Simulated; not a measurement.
# Ba2Sb4, r2SCAN: a self-consistent calculation at fixed positions

Program: an electronic-structure code (development build), plane waves with its own PAW datasets. The cell matches entry 8100903 of the Crystallography Open Database, at 1.033 times its volume per atom.

## Input

Lengths are in Å, energies in eV and positions fractional. Keys for the starting density, mixing and convergence are left out.

```yaml
crystal:
  lattice:
    - [5.233193, 0.0, 0.0]
    - [0.0, 4.404212, 0.0]
    - [-1.909739, 0.0, 9.340761]
  atoms:
    - { symbol: Ba, position: [0.41978, 0.25, 0.2847] }
    - { symbol: Ba, position: [0.58022, 0.75, 0.7153] }
    - { symbol: Sb, position: [0.82881, 0.25, 0.02234] }
    - { symbol: Sb, position: [0.17119, 0.75, 0.97766] }
    - { symbol: Sb, position: [0.0391, 0.25, 0.6047] }
    - { symbol: Sb, position: [0.9609, 0.75, 0.3953] }
kpoints:
  mp_grid: { grid: [4, 4, 2], shift: [0.0, 0.5, 0.5] }
magnetization:
  spin_polarized: false
scf:
  occupations: { method: fermi_dirac }
  lower_state_search: "off"
hamiltonian:
  pseudopotentials: { kind: paw }
  xc: r2scan
basis:
  ecutwfc: 500
```

## Result

- Free energy: -37930.7824 eV per cell, -6321.7971 eV per atom (its zero depends on the PAW datasets)
- Energy extrapolated to zero smearing: -37930.7752 eV per cell
- Valence electrons: 80
- k-points at the start of the run: 8
- Spin: not polarised

Electrons near each atom are the smooth valence density's integral over a sphere (radii in Å: Ba 1.40, Sb 1.40). The spheres may overlap, only waves up to 11 Å⁻¹ are summed, and the values aren't ionic charges.

| Atom | Electrons |
|---|---|
| Ba 1 | 7.36 |
| Ba 2 | 7.36 |
| Sb 3 | 13.07 |
| Sb 4 | 13.07 |
| Sb 5 | 13.10 |
| Sb 6 | 13.10 |

Long-wave Fourier components of the smooth valence density, as its integral over the cell times exp(-iG·r), in electrons:

| h k l | d, Å | Re | Im |
|---|---|---|---|
| 0 0 1 | 9.341 | 1.85 | 0.00 |
| 1 0 0 | 5.127 | 23.9 | 0.00 |
| 1 0 -1 | 4.930 | -5.30 | 0.00 |
| 0 0 2 | 4.670 | 17.4 | 0.00 |
| 1 0 1 | 4.157 | -3.61 | 0.00 |
| 0 1 1 | 3.984 | 0.34 | 0.00 |
| 0 1 -1 | 3.984 | -0.34 | 0.00 |
| 1 0 -2 | 3.859 | 20.5 | 0.00 |
| 1 1 0 | 3.341 | 8.52 | 0.00 |
| 1 -1 0 | 3.341 | -8.52 | 0.00 |
| 1 1 -1 | 3.285 | 4.49 | 0.00 |
| 1 -1 -1 | 3.285 | -4.49 | 0.00 |
| 0 1 2 | 3.204 | -20.3 | 0.00 |
| 0 1 -2 | 3.204 | 20.3 | 0.00 |

This state isn't known to be the ground state.
